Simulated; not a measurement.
# Na11F12, LDA: a self-consistent calculation at fixed positions

Program: an electronic-structure code (development build), plane waves with its own PAW datasets. The cell is a crystal's, with a point defect. It was generated, and needn't be a real material.

## Input

Lengths are in Å, energies in eV and positions fractional. Keys for the starting density, mixing and convergence are left out.

```yaml
crystal:
  lattice:
    - [0.0, 4.66970141, 4.66970141]
    - [4.66970141, 0.0, 4.66970141]
    - [7.00455212, 7.00455212, 0.0]
  atoms:
    - { symbol: Na, position: [0.0, 0.0, 0.333333333] }
    - { symbol: Na, position: [0.0, 0.0, 0.666666667] }
    - { symbol: Na, position: [0.0, 0.5, 0.0] }
    - { symbol: Na, position: [0.0, 0.5, 0.333333333] }
    - { symbol: Na, position: [0.0, 0.5, 0.666666667] }
    - { symbol: Na, position: [0.5, 0.0, 0.0] }
    - { symbol: Na, position: [0.5, 0.0, 0.333333333] }
    - { symbol: Na, position: [0.5, 0.0, 0.666666667] }
    - { symbol: Na, position: [0.5, 0.5, 0.0] }
    - { symbol: Na, position: [0.5, 0.5, 0.333333333] }
    - { symbol: Na, position: [0.5, 0.5, 0.666666667] }
    - { symbol: F, position: [0.25, 0.25, 0.166666667] }
    - { symbol: F, position: [0.25, 0.25, 0.5] }
    - { symbol: F, position: [0.252998595, 0.252998595, 0.83133427], spin: 0.1667 }
    - { symbol: F, position: [0.252998595, 0.747001405, 0.16866573], spin: 0.1667 }
    - { symbol: F, position: [0.25, 0.75, 0.5] }
    - { symbol: F, position: [0.252998595, 0.747001405, 0.83133427], spin: 0.1667 }
    - { symbol: F, position: [0.747001405, 0.252998595, 0.16866573], spin: 0.1667 }
    - { symbol: F, position: [0.75, 0.25, 0.5] }
    - { symbol: F, position: [0.747001405, 0.252998595, 0.83133427], spin: 0.1667 }
    - { symbol: F, position: [0.747001405, 0.747001405, 0.16866573], spin: 0.1667 }
    - { symbol: F, position: [0.75, 0.75, 0.5] }
    - { symbol: F, position: [0.75, 0.75, 0.833333333] }
kpoints:
  mp_grid: { grid: [4, 4, 3], shift: [0.5, 0.5, 0.0] }
magnetization:
  spin_polarized: true
scf:
  occupations: { method: gaussian, width: 0.0286 }
hamiltonian:
  pseudopotentials: { kind: paw }
  xc: lda
basis:
  ecutwfc: 420
```

## Result

- Free energy: -25683.1205 eV per cell, -1116.6574 eV per atom (its zero depends on the PAW datasets)
- Energy extrapolated to zero smearing: -25683.1148 eV per cell
- Valence electrons: 183
- k-points at the start of the run: 16
- Spin: collinear
- Total spin moment of the cell: about 1.0 μB

Electrons near each atom are the smooth valence density's integral over a sphere (radii in Å: Na 1.40, F 0.96). The spheres may overlap, only waves up to 11 Å⁻¹ are summed, and the values aren't ionic charges. The spin moments are the program's own, from other spheres that don't overlap.

| Atom | Electrons | Spin moment, μB |
|---|---|---|
| Na 1 | 8.43 | 0.00 |
| Na 2 | 8.43 | 0.00 |
| Na 3 | 8.42 | 0.00 |
| Na 4 | 8.43 | 0.00 |
| Na 5 | 8.43 | 0.00 |
| Na 6 | 8.42 | 0.00 |
| Na 7 | 8.43 | 0.00 |
| Na 8 | 8.43 | 0.00 |
| Na 9 | 8.42 | 0.00 |
| Na 10 | 8.46 | 0.00 |
| Na 11 | 8.46 | 0.00 |
| F 12 | 6.67 | 0.02 |
| F 13 | 6.68 | 0.01 |
| F 14 | 6.62 | 0.14 |
| F 15 | 6.62 | 0.15 |
| F 16 | 6.68 | 0.02 |
| F 17 | 6.62 | 0.15 |
| F 18 | 6.62 | 0.15 |
| F 19 | 6.68 | 0.02 |
| F 20 | 6.62 | 0.15 |
| F 21 | 6.62 | 0.14 |
| F 22 | 6.68 | 0.01 |
| F 23 | 6.67 | 0.02 |

Long-wave Fourier components of the smooth valence density, as its integral over the cell times exp(-iG·r), in electrons:

| h k l | d, Å | Re | Im |
|---|---|---|---|
| 0 0 1 | 8.088 | -8.85 | 0.00 |
| 1 1 1 | 5.719 | -8.54 | 0.00 |
| 0 1 1 | 5.392 | -8.17 | 0.00 |
| 1 0 1 | 5.392 | -8.17 | 0.00 |
| 0 1 0 | 5.392 | -8.60 | 0.00 |
| 1 0 0 | 5.392 | -8.60 | 0.00 |
| 1 1 2 | 4.670 | -8.28 | 0.00 |
| 1 1 0 | 4.670 | -7.66 | 0.00 |
| 0 0 2 | 4.044 | -8.05 | 0.00 |
| 0 1 2 | 3.923 | -7.12 | 0.00 |
| 1 0 2 | 3.923 | -7.12 | 0.00 |
| 0 1 -1 | 3.923 | -7.64 | 0.00 |
| 1 0 -1 | 3.923 | -7.64 | 0.00 |
| 1 1 3 | 3.302 | -6.80 | 0.00 |

This state isn't known to be the ground state.
